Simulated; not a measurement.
# Cd2Rh4O8, PBE: a self-consistent calculation at fixed positions

Program: an electronic-structure code (development build), plane waves with its own PAW datasets. The cell is strained, with displaced atoms. It was generated, and needn't be a real material.

## Input

Lengths are in Å, energies in eV and positions fractional. Keys for the starting density, mixing and convergence are left out.

```yaml
crystal:
  lattice:
    - [0.020862, 4.423586, 4.410088]
    - [4.433552, 0.011259, 4.419691]
    - [4.435782, 4.435419, 0.00903]
  atoms:
    - { symbol: Cd, position: [0.003493, 0.99918, 0.006835] }
    - { symbol: Cd, position: [0.295845, 0.22218, 0.258769] }
    - { symbol: Rh, position: [0.654135, 0.629992, 0.602372] }
    - { symbol: Rh, position: [0.103413, 0.61927, 0.627692] }
    - { symbol: Rh, position: [0.637977, 0.547912, 0.163148] }
    - { symbol: Rh, position: [0.574211, 0.166181, 0.649841] }
    - { symbol: O, position: [0.385905, 0.37778, 0.429633] }
    - { symbol: O, position: [0.426974, 0.846551, 0.869365] }
    - { symbol: O, position: [0.372875, 0.44449, 0.794973] }
    - { symbol: O, position: [0.816532, 0.431094, 0.871124] }
    - { symbol: O, position: [0.849315, 0.358523, 0.384201] }
    - { symbol: O, position: [0.86402, 0.838355, 0.874058] }
    - { symbol: O, position: [0.36572, 0.863092, 0.373721] }
    - { symbol: O, position: [0.848721, 0.899538, 0.443494] }
kpoints:
  mp_grid: { grid: [4, 4, 4], shift: [0.5, 0.0, 0.5] }
magnetization:
  spin_polarized: false
scf:
  occupations: { method: fermi_dirac }
  lower_state_search: "off"
hamiltonian:
  pseudopotentials: { kind: paw }
  xc: pbe
basis:
  ecutwfc: 420
```

## Result

- Free energy: -46646.4125 eV per cell, -3331.8866 eV per atom (its zero depends on the PAW datasets)
- Energy extrapolated to zero smearing: -46646.3530 eV per cell
- Valence electrons: 156
- k-points at the start of the run: 32
- Spin: not polarised

Electrons near each atom are the smooth valence density's integral over a sphere (radii in Å: Cd 1.40, Rh 1.40, O 0.95). The spheres may overlap, only waves up to 11 Å⁻¹ are summed, and the values aren't ionic charges.

| Atom | Electrons |
|---|---|
| Cd 1 | 18.76 |
| Cd 2 | 19.04 |
| Rh 3 | 16.39 |
| Rh 4 | 16.67 |
| Rh 5 | 16.76 |
| Rh 6 | 16.91 |
| O 7 | 5.88 |
| O 8 | 5.58 |
| O 9 | 5.70 |
| O 10 | 5.74 |
| O 11 | 5.66 |
| O 12 | 5.56 |
| O 13 | 5.66 |
| O 14 | 5.65 |

Long-wave Fourier components of the smooth valence density, as its integral over the cell times exp(-iG·r), in electrons:

| h k l | d, Å | Re | Im |
|---|---|---|---|
| 1 1 1 | 5.119 | -3.67 | -12.7 |
| 0 0 1 | 5.105 | -11.1 | 5.56 |
| 0 1 0 | 5.102 | -9.74 | -0.34 |
| 1 0 0 | 5.087 | -10.6 | 7.50 |
| 0 1 1 | 4.424 | -0.55 | -3.44 |
| 1 0 1 | 4.424 | 4.78 | 4.05 |
| 1 1 0 | 4.410 | 1.79 | 2.24 |
| 1 1 2 | 3.136 | 30.3 | -1.61 |
| 1 2 1 | 3.130 | 25.9 | 10.6 |
| 0 1 -1 | 3.124 | 31.7 | 4.05 |
| 2 1 1 | 3.123 | 27.6 | -1.45 |
| 1 -1 0 | 3.120 | 26.9 | -19.7 |
| 1 0 -1 | 3.117 | 26.8 | -1.32 |
| 1 2 2 | 2.674 | 23.1 | -26.1 |

This state isn't known to be the ground state.
